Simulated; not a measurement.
# HgPEu2Au2, PBEsol +U with spin-orbit coupling: a self-consistent calculation at fixed positions

Program: an electronic-structure code (development build), plane waves with its own PAW datasets. The cell is a crystal's, with a point defect. It was generated, and needn't be a real material.

## Input

Lengths are in Å, energies in eV and positions fractional. Keys for the starting density, mixing and convergence are left out.

```yaml
crystal:
  lattice:
    - [4.511261, 0.067557, 0.044564]
    - [-2.197124, 3.748292, -0.025387]
    - [0.085326, -0.006863, 8.63818]
  atoms:
    - { symbol: Hg, position: [0.334858, 0.655737, 0.246802] }
    - { symbol: P, position: [0.662244, 0.307224, 0.745696] }
    - { symbol: Eu, position: [0.011943, 0.02213, 0.994843] }
    - { symbol: Eu, position: [0.996346, 0.964179, 0.516095] }
    - { symbol: Au, position: [0.353932, 0.678529, 0.74848] }
    - { symbol: Au, position: [0.68319, 0.344874, 0.24455] }
kpoints:
  mp_grid: { grid: [5, 5, 2], shift: [0.0, 0.5, 0.5] }
magnetization:
  noncollinear: true
  spin_orbit: true
scf:
  occupations: { method: fermi_dirac }
hamiltonian:
  pseudopotentials: { kind: paw_fr }
  xc: pbesol
  hubbard:
    projectors: all-electron-ortho-atomic
    sites: [{ species: Au, l: d, u_eff: 2.27 }]
total_charge: -2
basis:
  ecutwfc: 420
```

## Result

- Free energy: -57847.4868 eV per cell, -9641.2478 eV per atom (its zero depends on the PAW datasets)
- Energy extrapolated to zero smearing: -57847.1348 eV per cell
- Valence electrons: 99
- k-points at the start of the run: 25
- Spin: spinor wavefunctions, with every site's spin moment under 0.01 μB

Electrons near each atom are the smooth valence density's integral over a sphere (radii in Å: Hg 1.40, P 1.39, Eu 1.40, Au 1.40). The spheres may overlap, only waves up to 11 Å⁻¹ are summed, and the values aren't ionic charges.

| Atom | Electrons |
|---|---|
| Hg 1 | 19.01 |
| P 2 | 4.65 |
| Eu 3 | 14.82 |
| Eu 4 | 14.82 |
| Au 5 | 18.12 |
| Au 6 | 18.20 |

Eigenvalues of the Hubbard occupation matrices (spin and orbital together):

- Au 5 5d: 0.94 0.94 0.96 0.96 0.96 0.96 0.98 0.98 0.98 0.98
- Au 6 5d: 0.97 0.97 0.97 0.97 0.97 0.97 0.98 0.98 0.98 0.98

Long-wave Fourier components of the smooth valence density, as its integral over the cell times exp(-iG·r), in electrons:

| h k l | d, Å | Re | Im |
|---|---|---|---|
| 0 0 1 | 8.637 | 0.77 | -12.3 |
| 0 0 2 | 4.319 | -23.9 | -3.82 |
| 1 0 0 | 3.926 | -0.02 | -9.47 |
| 1 -1 0 | 3.822 | 1.13 | 10.2 |
| 0 1 0 | 3.781 | -0.46 | 11.7 |
| 1 0 1 | 3.596 | 8.43 | 3.86 |
| 1 0 -1 | 3.552 | -8.77 | -5.57 |
| 1 -1 1 | 3.518 | -8.37 | 9.70 |
| 1 -1 -1 | 3.472 | 8.28 | -4.30 |
| 0 1 -1 | 3.466 | 9.05 | -14.1 |
| 0 1 1 | 3.461 | -9.27 | 5.90 |
| 1 0 2 | 2.929 | 37.5 | 6.69 |
| 1 -1 2 | 2.888 | 34.8 | -11.8 |
| 1 0 -2 | 2.882 | 36.4 | 7.70 |

A later search on this cell and these settings reached a state 1873 meV per atom lower, so the state above isn't the ground state.
